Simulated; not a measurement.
# SmNi2Sn2, r2SCAN: a self-consistent calculation at fixed positions

Program: an electronic-structure code (development build), plane waves with its own PAW datasets. The cell matches entry 1539398 of the Crystallography Open Database, at 1.011 times its volume per atom.

## Input

Lengths are in Å, energies in eV and positions fractional. Keys for the starting density, mixing and convergence are left out.

```yaml
crystal:
  lattice:
    - [-2.20341591, 2.20341591, 5.06318982]
    - [2.20341591, -2.20341591, 5.06318982]
    - [2.20341591, 2.20341591, -5.06318982]
  atoms:
    - { symbol: Sm, position: [0.0, 0.0, 0.0] }
    - { symbol: Ni, position: [0.75, 0.25, 0.5] }
    - { symbol: Ni, position: [0.25, 0.75, 0.5] }
    - { symbol: Sn, position: [0.375, 0.375, 0.0] }
    - { symbol: Sn, position: [0.625, 0.625, 0.0] }
kpoints:
  mp_grid: { grid: [5, 5, 6], shift: [0.5, 0.5, 0.0] }
magnetization:
  spin_polarized: false
scf:
  occupations: { method: fermi_dirac, width: 0.0664 }
  lower_state_search: standard
hamiltonian:
  pseudopotentials: { kind: paw }
  xc: r2scan
basis:
  ecutwfc: 500
```

## Result

- Free energy: -32022.8302 eV per cell, -6404.5660 eV per atom (its zero depends on the PAW datasets)
- Energy extrapolated to zero smearing: -32022.7729 eV per cell
- Valence electrons: 80
- k-points at the start of the run: 76 (the crystal's symmetry wasn't imposed)
- Spin: not polarised

Electrons near each atom are the smooth valence density's integral over a sphere (radii in Å: Sm 1.40, Ni 1.38, Sn 1.40). The spheres may overlap, only waves up to 11 Å⁻¹ are summed, and the values aren't ionic charges.

| Atom | Electrons |
|---|---|
| Sm 1 | 13.64 |
| Ni 2 | 17.74 |
| Ni 3 | 17.74 |
| Sn 4 | 12.61 |
| Sn 5 | 12.61 |

Long-wave Fourier components of the smooth valence density, as its integral over the cell times exp(-iG·r), in electrons:

| h k l | d, Å | Re | Im |
|---|---|---|---|
| 1 1 -1 | 5.063 | -20.0 | 0.00 |
| 1 0 -1 | 4.041 | -3.35 | 0.00 |
| 0 1 0 | 4.041 | -3.35 | 0.00 |
| 0 1 -1 | 4.041 | -3.35 | 0.00 |
| 1 0 0 | 4.041 | -3.35 | 0.00 |
| 1 -1 0 | 3.116 | -2.04 | 0.00 |
| 0 0 1 | 3.116 | -2.04 | 0.00 |
| 2 1 -2 | 2.680 | 18.1 | 0.00 |
| 1 2 -2 | 2.680 | 18.1 | 0.00 |
| 1 2 -1 | 2.680 | 18.1 | 0.00 |
| 2 1 -1 | 2.680 | 18.1 | 0.00 |
| 1 1 -2 | 2.654 | 33.2 | 0.00 |
| 2 0 -1 | 2.654 | 33.2 | 0.00 |
| 0 2 -1 | 2.654 | 33.2 | 0.00 |

This state isn't known to be the ground state.
